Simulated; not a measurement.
# Ba4Si4N8, PBE: a self-consistent calculation at fixed positions

Program: an electronic-structure code (development build), plane waves with its own PAW datasets. The cell is disordered. It was generated, and needn't be a real material. It carries a charge of -2 e.

## Input

Lengths are in Å, energies in eV and positions fractional. Keys for the starting density, mixing and convergence are left out.

```yaml
crystal:
  lattice:
    - [5.740005, -0.331983, 0.714123]
    - [-0.281154, 6.975305, 1.509474]
    - [-0.679874, -0.25271, 6.123791]
  atoms:
    - { symbol: Ba, position: [0.103672, 0.658053, 0.823441] }
    - { symbol: Ba, position: [0.121087, 0.87294, 0.29329] }
    - { symbol: Ba, position: [0.612093, 0.76142, 0.063648] }
    - { symbol: Ba, position: [0.817751, 0.232313, 0.020724] }
    - { symbol: Si, position: [0.475341, 0.494869, 0.448548] }
    - { symbol: Si, position: [0.561714, 0.035387, 0.394702] }
    - { symbol: Si, position: [0.51227, 0.476973, 0.804085] }
    - { symbol: Si, position: [0.404506, 0.135526, 0.805927] }
    - { symbol: "N", position: [0.281587, 0.137344, 0.506613] }
    - { symbol: "N", position: [0.65552, 0.767435, 0.631017] }
    - { symbol: "N", position: [0.836947, 0.979131, 0.575711] }
    - { symbol: "N", position: [0.236359, 0.360919, 0.670727] }
    - { symbol: "N", position: [0.265292, 0.210105, 0.07513] }
    - { symbol: "N", position: [0.819789, 0.470991, 0.556027] }
    - { symbol: "N", position: [0.013157, 0.179259, 0.615839] }
    - { symbol: "N", position: [0.090187, 0.00946, 0.870443] }
kpoints:
  mp_grid: { grid: [3, 3, 3], shift: [0.5, 0.5, 0.5] }
magnetization:
  spin_polarized: false
scf:
  occupations: { method: fermi_dirac }
  lower_state_search: "off"
hamiltonian:
  pseudopotentials: { kind: paw }
  xc: pbe
total_charge: -2
basis:
  ecutwfc: 420
```

## Result

- Free energy: -29373.0411 eV per cell, -1835.8151 eV per atom (its zero depends on the PAW datasets)
- Energy extrapolated to zero smearing: -29372.8920 eV per cell
- Valence electrons: 98
- k-points at the start of the run: 14
- Spin: not polarised

Electrons near each atom are the smooth valence density's integral over a sphere (radii in Å: Ba 1.40, Si 1.40, N 1.02). The spheres may overlap, only waves up to 11 Å⁻¹ are summed, and the values aren't ionic charges.

| Atom | Electrons |
|---|---|
| Ba 1 | 7.64 |
| Ba 2 | 7.67 |
| Ba 3 | 7.70 |
| Ba 4 | 7.70 |
| Si 5 | 3.64 |
| Si 6 | 3.67 |
| Si 7 | 4.00 |
| Si 8 | 4.23 |
| N 9 | 4.84 |
| N 10 | 4.63 |
| N 11 | 4.77 |
| N 12 | 4.91 |
| N 13 | 4.64 |
| N 14 | 4.52 |
| N 15 | 4.56 |
| N 16 | 4.76 |

Long-wave Fourier components of the smooth valence density, as the integral over the cell of the density times exp(-iG·r), in electrons:

| h k l | d, Å | Re | Im |
|---|---|---|---|
| 0 1 0 | 7.014 | 9.91 | -3.06 |
| 0 0 1 | 6.070 | -1.85 | 13.9 |
| 1 0 0 | 5.778 | 6.72 | -3.34 |
| 0 1 1 | 5.050 | 3.34 | -5.71 |
| 1 -1 0 | 4.628 | 13.7 | 0.10 |
| 1 1 0 | 4.309 | -1.42 | -6.40 |
| 1 0 1 | 4.245 | -0.16 | 4.59 |
| 0 1 -1 | 4.236 | -3.29 | 7.10 |
| 1 0 -1 | 4.128 | -1.82 | -6.05 |
| 1 -1 -1 | 3.858 | 0.16 | -3.14 |
| 1 1 1 | 3.749 | 1.69 | -3.69 |
| 1 -1 1 | 3.525 | -9.17 | 4.65 |
| 0 2 0 | 3.507 | -5.78 | -3.50 |
| 1 1 -1 | 3.317 | 6.28 | 2.79 |

This state isn't known to be the ground state.
